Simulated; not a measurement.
# Fe2Dy4H2, PBE: a self-consistent calculation at fixed positions

Program: an electronic-structure code (development build), plane waves with its own PAW datasets. The cell is a known structure type with other elements put in, at an estimated volume. It was generated, and needn't be a real material.

## Input

Lengths are in Å, energies in eV and positions fractional. Keys for the starting density, mixing and convergence are left out.

```yaml
crystal:
  lattice:
    - [-4.94688377, 0.0, 0.0]
    - [0.0, 0.0, 3.91148979]
    - [0.0, 7.92524096, 1.95574539]
  atoms:
    - { symbol: Fe, position: [0.75, 0.19, 0.62] }
    - { symbol: Fe, position: [0.25, 0.81, 0.38] }
    - { symbol: Dy, position: [0.75, 0.81, 0.38] }
    - { symbol: Dy, position: [0.25, 0.19, 0.62] }
    - { symbol: Dy, position: [0.75, 0.577, 0.846] }
    - { symbol: Dy, position: [0.25, 0.423, 0.154] }
    - { symbol: H, position: [0.0, 0.0, 0.0] }
    - { symbol: H, position: [0.5, 0.0, 0.0] }
kpoints:
  mp_grid: { grid: [4, 5, 3], shift: [0.5, 0.5, 0.0] }
magnetization:
  spin_polarized: true
scf:
  occupations: { method: fermi_dirac }
hamiltonian:
  pseudopotentials: { kind: paw }
  xc: pbe
basis:
  ecutwfc: 420
```

## Result

- Free energy: -51412.2326 eV per cell, -6426.5291 eV per atom (its zero depends on the PAW datasets)
- Energy extrapolated to zero smearing: -51411.8983 eV per cell
- Valence electrons: 114
- k-points at the start of the run: 30 (the crystal's symmetry wasn't imposed)
- Spin: collinear
- Total spin moment of the cell: about 21.2 μB

Electrons near each atom are the smooth valence density's integral over a sphere (radii in Å: Fe 1.40, Dy 1.40, H 0.66). The spheres may overlap, only waves up to 11 Å⁻¹ are summed, and the values aren't ionic charges. The spin moments are the program's own, from other spheres that don't overlap.

| Atom | Electrons | Spin moment, μB |
|---|---|---|
| Fe 1 | 16.00 | 1.15 |
| Fe 2 | 16.00 | 1.16 |
| Dy 3 | 18.08 | 4.72 |
| Dy 4 | 18.08 | 4.72 |
| Dy 5 | 17.87 | 4.65 |
| Dy 6 | 17.87 | 4.65 |
| H 7 | 0.58 | 0.00 |
| H 8 | 0.58 | 0.00 |

Long-wave Fourier components of the smooth valence density, as its integral over the cell times exp(-iG·r), in electrons:

| h k l | d, Å | Re | Im |
|---|---|---|---|
| 0 0 1 | 7.925 | -26.3 | 0.00 |
| 1 0 1 | 4.197 | -22.7 | 0.00 |
| 1 0 -1 | 4.197 | 22.7 | 0.00 |
| 0 0 2 | 3.963 | -5.40 | 0.00 |
| 0 1 1 | 3.798 | -3.69 | 0.00 |
| 0 1 0 | 3.798 | -3.69 | 0.00 |
| 0 1 2 | 3.144 | -46.4 | 0.00 |
| 0 1 -1 | 3.144 | -46.4 | 0.00 |
| 1 0 2 | 3.093 | -26.3 | 0.00 |
| 1 0 -2 | 3.093 | 26.3 | 0.00 |
| 1 1 1 | 3.012 | 13.7 | 0.00 |
| 1 -1 -1 | 3.012 | -13.7 | 0.00 |
| 1 1 0 | 3.012 | -13.7 | 0.00 |
| 1 -1 0 | 3.012 | 13.7 | 0.00 |

This state isn't known to be the ground state. An open f shell has many self-consistent states, and a run often ends in a higher one.
